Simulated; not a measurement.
# V3Si2Sm2, PBE +U: a self-consistent calculation at fixed positions

Program: an electronic-structure code (development build), plane waves with its own PAW datasets. The cell is a known structure type with other elements put in, at an estimated volume. It was generated, and needn't be a real material.

## Input

Lengths are in Å, energies in eV and positions fractional. Keys for the starting density, mixing and convergence are left out.

```yaml
crystal:
  lattice:
    - [0.0, 4.11706408, 0.0]
    - [5.1738273, -2.05853204, 0.0]
    - [1.26278126, 0.0, -6.61095185]
  atoms:
    - { symbol: V, position: [0.3058, 0.6116, 0.8655], spin: 2.0 }
    - { symbol: V, position: [0.6942, 0.3884, 0.1345], spin: 2.0 }
    - { symbol: Si, position: [0.0933, 0.1866, 0.3609] }
    - { symbol: Si, position: [0.9067, 0.8134, 0.6391] }
    - { symbol: V, position: [0.0, 0.0, 0.0], spin: 2.0 }
    - { symbol: Sm, position: [0.6195, 0.239, 0.6774], spin: 5.0 }
    - { symbol: Sm, position: [0.3805, 0.761, 0.3226], spin: 5.0 }
kpoints:
  mp_grid: { grid: [5, 4, 3], shift: [0.5, 0.5, 0.5] }
magnetization:
  spin_polarized: true
scf:
  occupations: { method: methfessel_paxton, width: 0.2687 }
  lower_state_search: full
hamiltonian:
  pseudopotentials: { kind: paw }
  xc: pbe
  hubbard:
    projectors: all-electron-ortho-atomic
    sites:
      - { species: Sm, l: f, u: 7.12, j: 0.72 }
      - { species: V, l: d, u: 6.54, j: 0.54 }
basis:
  ecutwfc: 420
```

## Result

- Free energy: -26485.8708 eV per cell, -3783.6958 eV per atom (its zero depends on the PAW datasets)
- Energy extrapolated to zero smearing: -26485.8713 eV per cell
- Valence electrons: 79
- k-points at the start of the run: 30
- Spin: collinear
- Total spin moment of the cell: about 7.5 μB

Electrons near each atom are the smooth valence density's integral over a sphere (radii in Å: V 1.40, Si 1.40, Sm 1.40). The spheres may overlap, only waves up to 11 Å⁻¹ are summed, and the values aren't ionic charges. The spin moments are the program's own, from other spheres that don't overlap.

| Atom | Electrons | Spin moment, μB |
|---|---|---|
| V 1 | 11.96 | -2.80 |
| V 2 | 11.96 | -2.80 |
| Si 3 | 3.52 | -0.01 |
| Si 4 | 3.52 | -0.01 |
| V 5 | 11.96 | 2.91 |
| Sm 6 | 13.71 | 5.13 |
| Sm 7 | 13.71 | 5.13 |

Long-wave Fourier components of the smooth valence density, as its integral over the cell times exp(-iG·r), in electrons:

| h k l | d, Å | Re | Im |
|---|---|---|---|
| 0 0 1 | 6.611 | 11.0 | 0.00 |
| 0 1 0 | 5.082 | -1.93 | 0.00 |
| 0 1 1 | 4.453 | 5.48 | 0.00 |
| 1 0 0 | 3.816 | -9.19 | 0.00 |
| 1 -1 0 | 3.816 | -9.19 | 0.00 |
| 0 1 -1 | 3.707 | -8.27 | 0.00 |
| 1 0 1 | 3.410 | 9.20 | 0.00 |
| 1 -1 -1 | 3.410 | 9.20 | 0.00 |
| 0 0 2 | 3.305 | -5.07 | 0.00 |
| 1 0 -1 | 3.208 | 9.30 | 0.00 |
| 1 -1 1 | 3.208 | 9.30 | 0.00 |
| 0 1 2 | 3.044 | -13.4 | 0.00 |
| 1 1 0 | 2.616 | 29.5 | 0.00 |
| 1 -2 0 | 2.616 | 29.5 | 0.00 |

This state isn't known to be the ground state. An open f shell has many self-consistent states, and a run often ends in a higher one.
